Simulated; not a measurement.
# ClGe2O4Yb, r2SCAN: a self-consistent calculation at fixed positions

Program: an electronic-structure code (development build), plane waves with its own PAW datasets. The cell is a known structure type with other elements put in, then strained and with its atoms displaced. It was generated, and needn't be a real material.

## Input

Lengths are in Å, energies in eV and positions fractional. Keys for the starting density, mixing and convergence are left out.

```yaml
crystal:
  lattice:
    - [3.661384, 0.008102, -0.00345]
    - [0.008102, 3.592462, -0.012456]
    - [-0.007984, -0.028824, 8.359777]
  atoms:
    - { symbol: Cl, position: [0.986344, 0.98961, 0.50512] }
    - { symbol: Ge, position: [0.545844, 0.491933, 0.720313] }
    - { symbol: Ge, position: [0.468299, 0.500145, 0.288955] }
    - { symbol: O, position: [0.497172, 0.981967, 0.828764] }
    - { symbol: O, position: [0.010407, 0.526237, 0.83636] }
    - { symbol: O, position: [0.494493, 0.051461, 0.140406] }
    - { symbol: O, position: [0.018487, 0.510753, 0.157589] }
    - { symbol: Yb, position: [0.97499, 0.981126, 0.00033] }
kpoints:
  mp_grid: { grid: [5, 5, 2], shift: [0.0, 0.0, 0.0] }
magnetization:
  spin_polarized: false
scf:
  occupations: { method: fermi_dirac, width: 0.0153 }
  lower_state_search: standard
hamiltonian:
  pseudopotentials: { kind: paw }
  xc: r2scan
basis:
  ecutwfc: 500
```

## Result

- Free energy: -25771.4312 eV per cell, -3221.4289 eV per atom (its zero depends on the PAW datasets)
- Energy extrapolated to zero smearing: -25771.4270 eV per cell
- Valence electrons: 83
- k-points at the start of the run: 26
- Spin: not polarised

Electrons near each atom are the smooth valence density's integral over a sphere (radii in Å: Cl 1.28, Ge 1.40, O 0.95, Yb 1.40). The spheres may overlap, only waves up to 11 Å⁻¹ are summed, and the values aren't ionic charges.

| Atom | Electrons |
|---|---|
| Cl 1 | 6.16 |
| Ge 2 | 12.93 |
| Ge 3 | 12.72 |
| O 4 | 5.72 |
| O 5 | 5.74 |
| O 6 | 5.71 |
| O 7 | 5.71 |
| Yb 8 | 22.35 |

Long-wave Fourier components of the smooth valence density, as its integral over the cell times exp(-iG·r), in electrons:

| h k l | d, Å | Re | Im |
|---|---|---|---|
| 0 0 1 | 8.360 | 23.1 | 1.03 |
| 0 0 2 | 4.180 | -4.38 | -0.17 |
| 1 0 0 | 3.661 | 2.05 | 2.97 |
| 0 1 0 | 3.592 | 1.29 | 2.03 |
| 1 0 -1 | 3.356 | 22.2 | 1.85 |
| 1 0 1 | 3.352 | 12.2 | 1.55 |
| 0 1 -1 | 3.309 | 19.2 | 1.06 |
| 0 1 1 | 3.292 | 16.1 | 2.38 |
| 0 0 3 | 2.787 | 6.96 | -3.72 |
| 1 0 -2 | 2.757 | 32.3 | 3.03 |
| 1 0 2 | 2.752 | 35.2 | 1.48 |
| 0 1 -2 | 2.734 | 37.5 | 3.46 |
| 0 1 2 | 2.715 | 32.8 | 0.47 |
| 1 1 0 | 2.570 | 18.2 | 6.38 |

This state isn't known to be the ground state.
